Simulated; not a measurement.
# O3PrTi, a composed functional: a self-consistent calculation at fixed positions

Program: an electronic-structure code (development build), plane waves with its own PAW datasets. The cell is a known structure type with other elements put in, at an estimated volume. It was generated, and needn't be a real material.

## Input

Lengths are in Å, energies in eV and positions fractional. Keys for the starting density, mixing and convergence are left out.

```yaml
crystal:
  lattice:
    - [3.95588867, 0.0, 0.0]
    - [0.0, 3.95588867, 0.0]
    - [0.0, 0.0, 3.95588867]
  atoms:
    - { symbol: O, position: [0.5, 0.5, 0.0] }
    - { symbol: O, position: [0.0, 0.5, 0.5] }
    - { symbol: O, position: [0.5, 0.0, 0.5] }
    - { symbol: Pr, position: [0.0, 0.0, 0.0] }
    - { symbol: Ti, position: [0.5, 0.5, 0.5] }
kpoints:
  mp_grid: { grid: [5, 5, 5], shift: [0.0, 0.0, 0.0] }
magnetization:
  spin_polarized: false
scf:
  occupations: { method: fermi_dirac }
  lower_state_search: "off"
hamiltonian:
  pseudopotentials: { kind: paw }
  xc: { exchange: pbe, correlation: pbe }
basis:
  ecutwfc: 420
```

## Result

- Free energy: -11144.1212 eV per cell, -2228.8242 eV per atom (its zero depends on the PAW datasets)
- Energy extrapolated to zero smearing: -11143.8720 eV per cell
- Valence electrons: 43
- k-points at the start of the run: 10
- Spin: not polarised

Electrons near each atom are the smooth valence density's integral over a sphere (radii in Å: O 0.95, Pr 1.40, Ti 1.40). The spheres may overlap, only waves up to 11 Å⁻¹ are summed, and the values aren't ionic charges.

| Atom | Electrons |
|---|---|
| O 1 | 5.72 |
| O 2 | 5.72 |
| O 3 | 5.72 |
| Pr 4 | 10.33 |
| Ti 5 | 11.99 |

Long-wave Fourier components of the smooth valence density, as the integral over the cell of the density times exp(-iG·r), in electrons:

| h k l | d, Å | Re | Im |
|---|---|---|---|
| 0 0 1 | 3.956 | -6.13 | 0.00 |
| 0 1 0 | 3.956 | -6.13 | 0.00 |
| 1 0 0 | 3.956 | -6.13 | 0.00 |
| 0 1 1 | 2.797 | 7.66 | 0.00 |
| 0 1 -1 | 2.797 | 7.66 | 0.00 |
| 1 0 1 | 2.797 | 7.66 | 0.00 |
| 1 0 -1 | 2.797 | 7.66 | 0.00 |
| 1 1 0 | 2.797 | 7.66 | 0.00 |
| 1 -1 0 | 2.797 | 7.66 | 0.00 |
| 1 1 1 | 2.284 | 8.66 | 0.00 |
| 1 1 -1 | 2.284 | 8.66 | 0.00 |
| 1 -1 1 | 2.284 | 8.66 | 0.00 |
| 1 -1 -1 | 2.284 | 8.66 | 0.00 |
| 0 0 2 | 1.978 | 16.1 | 0.00 |

This state isn't known to be the ground state. Spin polarisation was switched off, and a magnetic state may lie much lower.
